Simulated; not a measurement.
# Bi4MnS7, r2SCAN: a self-consistent calculation at fixed positions

Program: an electronic-structure code (development build), plane waves with its own PAW datasets. The cell matches entry 4508260 of the Crystallography Open Database, at 1.002 times its volume per atom.

## Input

Lengths are in Å, energies in eV and positions fractional. Keys for the starting density, mixing and convergence are left out.

```yaml
crystal:
  lattice:
    - [0.0, 3.973055, 0.0]
    - [6.462969, -1.986527, 0.0]
    - [3.015509, 0.0, -11.449663]
  atoms:
    - { symbol: Bi, position: [0.12159, 0.24318, 0.07234] }
    - { symbol: Bi, position: [0.87841, 0.75682, 0.92766] }
    - { symbol: Bi, position: [0.3212, 0.6424, 0.33743] }
    - { symbol: Bi, position: [0.6788, 0.3576, 0.66257] }
    - { symbol: Mn, position: [0.0, 0.0, 0.5] }
    - { symbol: S, position: [0.969, 0.938, 0.3005] }
    - { symbol: S, position: [0.031, 0.062, 0.6995] }
    - { symbol: S, position: [0.2574, 0.5148, 0.8559] }
    - { symbol: S, position: [0.7426, 0.4852, 0.1441] }
    - { symbol: S, position: [0.351, 0.702, 0.5473] }
    - { symbol: S, position: [0.649, 0.298, 0.4527] }
    - { symbol: S, position: [0.5, 0.0, 0.0] }
kpoints:
  mp_grid: { grid: [5, 3, 2], shift: [0.0, 0.0, 0.5] }
magnetization:
  spin_polarized: false
scf:
  occupations: { method: fermi_dirac }
  lower_state_search: "off"
hamiltonian:
  pseudopotentials: { kind: paw }
  xc: r2scan
basis:
  ecutwfc: 500
```

## Result

- Free energy: -59891.8925 eV per cell, -4990.9910 eV per atom (its zero depends on the PAW datasets)
- Energy extrapolated to zero smearing: -59891.7686 eV per cell
- Valence electrons: 117
- k-points at the start of the run: 15
- Spin: not polarised

Electrons near each atom are the smooth valence density's integral over a sphere (radii in Å: Bi 1.40, Mn 1.40, S 1.32). The spheres may overlap, only waves up to 11 Å⁻¹ are summed, and the values aren't ionic charges.

| Atom | Electrons |
|---|---|
| Bi 1 | 12.63 |
| Bi 2 | 12.63 |
| Bi 3 | 12.62 |
| Bi 4 | 12.62 |
| Mn 5 | 14.00 |
| S 6 | 5.30 |
| S 7 | 5.30 |
| S 8 | 5.27 |
| S 9 | 5.27 |
| S 10 | 5.27 |
| S 11 | 5.27 |
| S 12 | 5.31 |

Long-wave Fourier components of the smooth valence density, as its integral over the cell times exp(-iG·r), in electrons:

| h k l | d, Å | Re | Im |
|---|---|---|---|
| 0 0 1 | 11.450 | -5.57 | 0.00 |
| 0 1 0 | 6.250 | 0.35 | 0.00 |
| 0 1 1 | 6.189 | 0.08 | 0.00 |
| 0 0 2 | 5.725 | 19.9 | 0.00 |
| 0 1 -1 | 4.978 | -10.8 | 0.00 |
| 0 1 2 | 4.887 | -13.8 | 0.00 |
| 0 0 3 | 3.817 | 9.84 | 0.00 |
| 1 0 0 | 3.786 | 16.0 | 0.00 |
| 1 -1 0 | 3.786 | 16.0 | 0.00 |
| 0 1 -2 | 3.770 | 42.6 | 0.00 |
| 0 1 3 | 3.704 | -30.9 | 0.00 |
| 1 0 1 | 3.681 | -8.73 | 0.00 |
| 1 -1 -1 | 3.681 | -8.73 | 0.00 |
| 1 0 -1 | 3.515 | 14.2 | 0.00 |

This state isn't known to be the ground state.
